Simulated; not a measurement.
# Ca4Ti4O12, PBE +U: a self-consistent calculation at fixed positions

Program: an electronic-structure code (development build), plane waves with its own PAW datasets. The cell matches entry 1567489 of the Crystallography Open Database, at 1.041 times its volume per atom.

## Input

Lengths are in Å, energies in eV and positions fractional. Keys for the starting density, mixing and convergence are left out.

```yaml
crystal:
  lattice:
    - [-2.78651741, 2.78651741, 3.94422153]
    - [5.57303481, -5.57303481, 7.88844306]
    - [2.78651741, 2.78651741, -3.94422153]
  atoms:
    - { symbol: Ca, position: [0.75, 0.125, 0.5] }
    - { symbol: Ca, position: [0.75, 0.625, 0.5] }
    - { symbol: Ca, position: [0.25, 0.375, 0.5] }
    - { symbol: Ca, position: [0.25, 0.875, 0.5] }
    - { symbol: Ti, position: [0.0, 0.0, 0.0] }
    - { symbol: Ti, position: [0.0, 0.5, 0.0] }
    - { symbol: Ti, position: [0.5, 0.25, 0.0] }
    - { symbol: Ti, position: [0.5, 0.75, 0.0] }
    - { symbol: O, position: [0.25, 0.125, 0.0] }
    - { symbol: O, position: [0.25, 0.625, 0.0] }
    - { symbol: O, position: [0.75, 0.375, 0.0] }
    - { symbol: O, position: [0.75, 0.875, 0.0] }
    - { symbol: O, position: [0.7284, 0.1142, 0.9568] }
    - { symbol: O, position: [0.7284, 0.6142, 0.9568] }
    - { symbol: O, position: [0.2284, 0.1358, 0.5] }
    - { symbol: O, position: [0.2284, 0.6358, 0.5] }
    - { symbol: O, position: [0.2716, 0.3858, 0.0432] }
    - { symbol: O, position: [0.2716, 0.8858, 0.0432] }
    - { symbol: O, position: [0.7716, 0.3642, 0.5] }
    - { symbol: O, position: [0.7716, 0.8642, 0.5] }
kpoints:
  mp_grid: { grid: [4, 2, 5], shift: [0.0, 0.0, 0.0] }
magnetization:
  spin_polarized: true
scf:
  occupations: { method: fermi_dirac, width: 0.0614 }
hamiltonian:
  pseudopotentials: { kind: paw }
  xc: pbe
  hubbard:
    projectors: all-electron-ortho-atomic
    sites: [{ species: Ti, l: d, u_eff: 1.33 }]
basis:
  ecutwfc: 420
```

## Result

- Free energy: -24102.5357 eV per cell, -1205.1268 eV per atom (its zero depends on the PAW datasets)
- Energy extrapolated to zero smearing: -24102.5357 eV per cell
- Valence electrons: 160
- k-points at the start of the run: 22
- Spin: collinear, with every site's spin moment under 0.01 μB

Electrons near each atom are the smooth valence density's integral over a sphere (radii in Å: Ca 1.40, Ti 1.40, O 0.95). The spheres may overlap, only waves up to 11 Å⁻¹ are summed, and the values aren't ionic charges.

| Atom | Electrons |
|---|---|
| Ca 1 | 8.32 |
| Ca 2 | 8.32 |
| Ca 3 | 8.32 |
| Ca 4 | 8.32 |
| Ti 5 | 11.82 |
| Ti 6 | 11.82 |
| Ti 7 | 11.82 |
| Ti 8 | 11.82 |
| O 9 | 5.71 |
| O 10 | 5.71 |
| O 11 | 5.71 |
| O 12 | 5.71 |
| O 13 | 5.71 |
| O 14 | 5.71 |
| O 15 | 5.71 |
| O 16 | 5.71 |
| O 17 | 5.71 |
| O 18 | 5.71 |
| O 19 | 5.71 |
| O 20 | 5.71 |

Long-wave Fourier components of the smooth valence density, as its integral over the cell times exp(-iG·r), in electrons:

| h k l | d, Å | Re | Im |
|---|---|---|---|
| 1 2 -1 | 3.944 | 27.8 | 0.00 |
| 0 0 1 | 3.941 | 27.0 | 0.00 |
| 1 -2 0 | 3.941 | 27.0 | 0.00 |
| 1 2 -2 | 2.788 | 29.9 | 0.00 |
| 2 0 -1 | 2.788 | 29.9 | 0.00 |
| 1 2 0 | 2.788 | 29.9 | 0.00 |
| 0 4 -1 | 2.788 | 29.9 | 0.00 |
| 1 -2 1 | 2.787 | 31.9 | 0.00 |
| 1 -2 -1 | 2.787 | 31.9 | 0.00 |
| 2 -2 0 | 2.377 | 7.99 | 0.00 |
| 0 2 -2 | 2.377 | -7.99 | 0.00 |
| 1 0 1 | 2.377 | -7.99 | 0.00 |
| 1 -4 1 | 2.377 | 7.99 | 0.00 |
| 2 -2 -1 | 2.377 | -7.99 | 0.00 |

This state isn't known to be the ground state.
